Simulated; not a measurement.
# Ce2Cl6, a composed functional: a self-consistent calculation at fixed positions

Program: an electronic-structure code (development build), plane waves with its own PAW datasets. The cell is a known structure type with other elements put in, then strained and with its atoms displaced. It was generated, and needn't be a real material.

## Input

Lengths are in Å, energies in eV and positions fractional. Keys for the starting density, mixing and convergence are left out.

```yaml
crystal:
  lattice:
    - [7.68683, 0.185876, -0.102369]
    - [-3.682441, 6.449777, -0.044753]
    - [-0.057073, -0.061761, 4.292081]
  atoms:
    - { symbol: Ce, position: [0.371353, 0.676661, 0.253741] }
    - { symbol: Ce, position: [0.653983, 0.307438, 0.740474] }
    - { symbol: Cl, position: [0.351662, 0.289066, 0.252143] }
    - { symbol: Cl, position: [0.081049, 0.386625, 0.781338] }
    - { symbol: Cl, position: [0.721933, 0.078969, 0.296831] }
    - { symbol: Cl, position: [0.605473, 0.681976, 0.764149] }
    - { symbol: Cl, position: [0.9252, 0.592365, 0.223173] }
    - { symbol: Cl, position: [0.253391, 0.921207, 0.716262] }
kpoints:
  mp_grid: { grid: [3, 3, 4], shift: [0.0, 0.5, 0.5] }
magnetization:
  spin_polarized: false
scf:
  occupations: { method: fermi_dirac }
  lower_state_search: "off"
hamiltonian:
  pseudopotentials: { kind: paw }
  xc:
    exchange: { pbe: { weight: 1.0, kappa: 0.861, mu: 0.2467 } }
    correlation: pbesol
basis:
  ecutwfc: 420
```

## Result

- Free energy: -19780.8028 eV per cell, -2472.6003 eV per atom (its zero depends on the PAW datasets)
- Energy extrapolated to zero smearing: -19780.4637 eV per cell
- Valence electrons: 66
- k-points at the start of the run: 18
- Spin: not polarised

Electrons near each atom are the smooth valence density's integral over a sphere (radii in Å: Ce 1.40, Cl 1.28). The spheres may overlap, only waves up to 11 Å⁻¹ are summed, and the values aren't ionic charges.

| Atom | Electrons |
|---|---|
| Ce 1 | 9.17 |
| Ce 2 | 9.15 |
| Cl 3 | 6.22 |
| Cl 4 | 6.22 |
| Cl 5 | 6.25 |
| Cl 6 | 6.28 |
| Cl 7 | 6.21 |
| Cl 8 | 6.18 |

Long-wave Fourier components of the smooth valence density, as its integral over the cell times exp(-iG·r), in electrons:

| h k l | d, Å | Re | Im |
|---|---|---|---|
| 1 0 0 | 6.764 | -10.6 | -0.62 |
| 0 1 0 | 6.535 | -10.4 | -1.41 |
| 1 -1 0 | 6.485 | -9.29 | 1.44 |
| 0 0 1 | 4.290 | -0.92 | 0.06 |
| 1 1 0 | 3.870 | 2.62 | -1.46 |
| 2 -1 0 | 3.839 | -2.85 | -5.29 |
| 1 -2 0 | 3.713 | 3.10 | -2.60 |
| 1 0 -1 | 3.685 | 4.62 | -0.82 |
| 0 1 -1 | 3.633 | -7.00 | 0.37 |
| 1 -1 -1 | 3.590 | -4.65 | 0.72 |
| 1 -1 1 | 3.565 | 6.90 | -0.05 |
| 1 0 1 | 3.563 | -0.97 | 0.15 |
| 0 1 1 | 3.541 | 0.46 | 0.90 |
| 2 0 0 | 3.382 | -5.55 | -1.01 |

This state isn't known to be the ground state.
